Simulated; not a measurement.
# Bi2Mn2N6, r2SCAN +U: a self-consistent calculation at fixed positions

Program: an electronic-structure code (development build), plane waves with its own PAW datasets. The cell is a known structure type with other elements put in, at an estimated volume. It was generated, and needn't be a real material.

## Input

Lengths are in Å, energies in eV and positions fractional. Keys for the starting density, mixing and convergence are left out.

```yaml
crystal:
  lattice:
    - [2.8647253, 4.96183968, 0.0]
    - [-2.8647253, 4.96183968, 0.0]
    - [0.0, -3.30788945, 4.75493554]
  atoms:
    - { symbol: Bi, position: [0.0, 0.0, 0.0] }
    - { symbol: Bi, position: [0.5, 0.5, 0.5] }
    - { symbol: Mn, position: [0.22236, 0.22236, 0.66708], spin: 4.5 }
    - { symbol: Mn, position: [0.72236, 0.72236, 0.16708], spin: -4.5 }
    - { symbol: "N", position: [0.40324, 0.52224, 0.86302] }
    - { symbol: "N", position: [0.93754, 0.40324, 0.86302] }
    - { symbol: "N", position: [0.52224, 0.93754, 0.86302] }
    - { symbol: "N", position: [0.43754, 0.02224, 0.36302] }
    - { symbol: "N", position: [0.02224, 0.90324, 0.36302] }
    - { symbol: "N", position: [0.90324, 0.43754, 0.36302] }
kpoints:
  mp_grid: { grid: [4, 4, 4], shift: [0.0, 0.0, 0.5] }
magnetization:
  spin_polarized: true
scf:
  occupations: { method: fermi_dirac }
hamiltonian:
  pseudopotentials: { kind: paw }
  xc: r2scan
  hubbard:
    projectors: all-electron-ortho-atomic
    sites: [{ species: Mn, l: d, u_eff: 3.06 }]
basis:
  ecutwfc: 500
```

## Result

- Free energy: -34929.0088 eV per cell, -3492.9009 eV per atom (its zero depends on the PAW datasets)
- Energy extrapolated to zero smearing: -34928.9570 eV per cell
- Valence electrons: 90
- k-points at the start of the run: 12
- Spin: collinear
- Total spin moment of the cell: about -2.0 μB

Electrons near each atom are the smooth valence density's integral over a sphere (radii in Å: Bi 1.40, Mn 1.40, N 1.02). The spheres may overlap, only waves up to 11 Å⁻¹ are summed, and the values aren't ionic charges. The spin moments are the program's own, from other spheres that don't overlap.

| Atom | Electrons | Spin moment, μB |
|---|---|---|
| Bi 1 | 12.69 | 0.00 |
| Bi 2 | 12.69 | 0.00 |
| Mn 3 | 14.78 | -3.39 |
| Mn 4 | 14.78 | -3.39 |
| N 5 | 4.67 | 0.84 |
| N 6 | 4.67 | 0.84 |
| N 7 | 4.67 | 0.84 |
| N 8 | 4.67 | 0.84 |
| N 9 | 4.67 | 0.84 |
| N 10 | 4.67 | 0.84 |

Long-wave Fourier components of the smooth valence density, as its integral over the cell times exp(-iG·r), in electrons:

| h k l | d, Å | Re | Im |
|---|---|---|---|
| 1 0 -1 | 4.073 | -7.11 | 13.3 |
| 0 1 -1 | 4.073 | -7.11 | 13.3 |
| 1 1 0 | 4.073 | -7.11 | -13.3 |
| 0 1 1 | 2.896 | 26.9 | 8.24 |
| 1 0 1 | 2.896 | 26.9 | 8.24 |
| 1 1 -2 | 2.896 | 26.9 | -8.24 |
| 1 -1 0 | 2.865 | 27.7 | 0.00 |
| 2 1 -1 | 2.865 | 27.7 | 0.00 |
| 1 2 -1 | 2.865 | 27.7 | 0.00 |
| 1 -1 1 | 2.454 | -5.92 | 5.06 |
| 1 -1 -1 | 2.454 | 5.92 | 5.06 |
| 2 1 0 | 2.454 | 5.92 | -5.06 |
| 2 1 -2 | 2.454 | -5.92 | -5.06 |
| 1 2 0 | 2.454 | -5.92 | 5.06 |

This state isn't known to be the ground state.
